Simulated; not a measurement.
# Li2Ti4O8, a composed functional: a self-consistent calculation at fixed positions

Program: an electronic-structure code (development build), plane waves with its own PAW datasets. The cell is a known structure type with other elements put in, at an estimated volume. It was generated, and needn't be a real material.

## Input

Lengths are in Å, energies in eV and positions fractional. Keys for the starting density, mixing and convergence are left out.

```yaml
crystal:
  lattice:
    - [0.0, 4.11019059, 4.11019059]
    - [4.11019059, 0.0, 4.11019059]
    - [4.11019059, 4.11019059, 0.0]
  atoms:
    - { symbol: Li, position: [0.0, 0.0, 0.0] }
    - { symbol: Li, position: [0.25, 0.25, 0.25] }
    - { symbol: Ti, position: [0.625, 0.625, 0.625] }
    - { symbol: Ti, position: [0.125, 0.625, 0.625] }
    - { symbol: Ti, position: [0.625, 0.625, 0.125] }
    - { symbol: Ti, position: [0.625, 0.125, 0.625] }
    - { symbol: O, position: [0.388, 0.388, 0.388] }
    - { symbol: O, position: [0.414, 0.862, 0.862] }
    - { symbol: O, position: [0.388, 0.388, 0.836] }
    - { symbol: O, position: [0.862, 0.414, 0.862] }
    - { symbol: O, position: [0.836, 0.388, 0.388] }
    - { symbol: O, position: [0.862, 0.862, 0.862] }
    - { symbol: O, position: [0.388, 0.836, 0.388] }
    - { symbol: O, position: [0.862, 0.862, 0.414] }
kpoints:
  mp_grid: { grid: [4, 4, 4], shift: [0.0, 0.0, 0.0] }
magnetization:
  spin_polarized: false
scf:
  occupations: { method: fermi_dirac }
  lower_state_search: "off"
hamiltonian:
  pseudopotentials: { kind: paw }
  xc:
    exchange: { pbe: { weight: 1.0, kappa: 0.472, mu: 0.2337 } }
    correlation: lda
basis:
  ecutwfc: 420
```

## Result

- Free energy: -15110.8767 eV per cell, -1079.3483 eV per atom (its zero depends on the PAW datasets)
- Energy extrapolated to zero smearing: -15110.7929 eV per cell
- Valence electrons: 102
- k-points at the start of the run: 8
- Spin: not polarised

Electrons near each atom are the smooth valence density's integral over a sphere (radii in Å: Li 1.40, Ti 1.40, O 0.95). The spheres may overlap, only waves up to 11 Å⁻¹ are summed, and the values aren't ionic charges.

| Atom | Electrons |
|---|---|
| Li 1 | 3.54 |
| Li 2 | 3.54 |
| Ti 3 | 12.22 |
| Ti 4 | 12.22 |
| Ti 5 | 12.22 |
| Ti 6 | 12.22 |
| O 7 | 5.84 |
| O 8 | 5.84 |
| O 9 | 5.84 |
| O 10 | 5.84 |
| O 11 | 5.84 |
| O 12 | 5.84 |
| O 13 | 5.84 |
| O 14 | 5.84 |

Long-wave Fourier components of the smooth valence density, as its integral over the cell times exp(-iG·r), in electrons:

| h k l | d, Å | Re | Im |
|---|---|---|---|
| 0 0 1 | 4.746 | -14.7 | 14.7 |
| 0 1 0 | 4.746 | -14.7 | 14.7 |
| 1 0 0 | 4.746 | -14.7 | 14.7 |
| 1 1 1 | 4.746 | -14.7 | -14.7 |
| 0 1 -1 | 2.906 | 4.63 | 0.00 |
| 1 0 -1 | 2.906 | 4.63 | 0.00 |
| 1 1 2 | 2.906 | 4.63 | 0.00 |
| 1 2 1 | 2.906 | 4.63 | 0.00 |
| 1 -1 0 | 2.906 | 4.63 | 0.00 |
| 2 1 1 | 2.906 | 4.63 | 0.00 |
| 0 1 2 | 2.478 | 9.48 | 9.48 |
| 0 2 1 | 2.478 | 9.48 | 9.48 |
| 1 0 2 | 2.478 | 9.48 | 9.48 |
| 1 1 -1 | 2.478 | 9.48 | -9.48 |

This state isn't known to be the ground state.
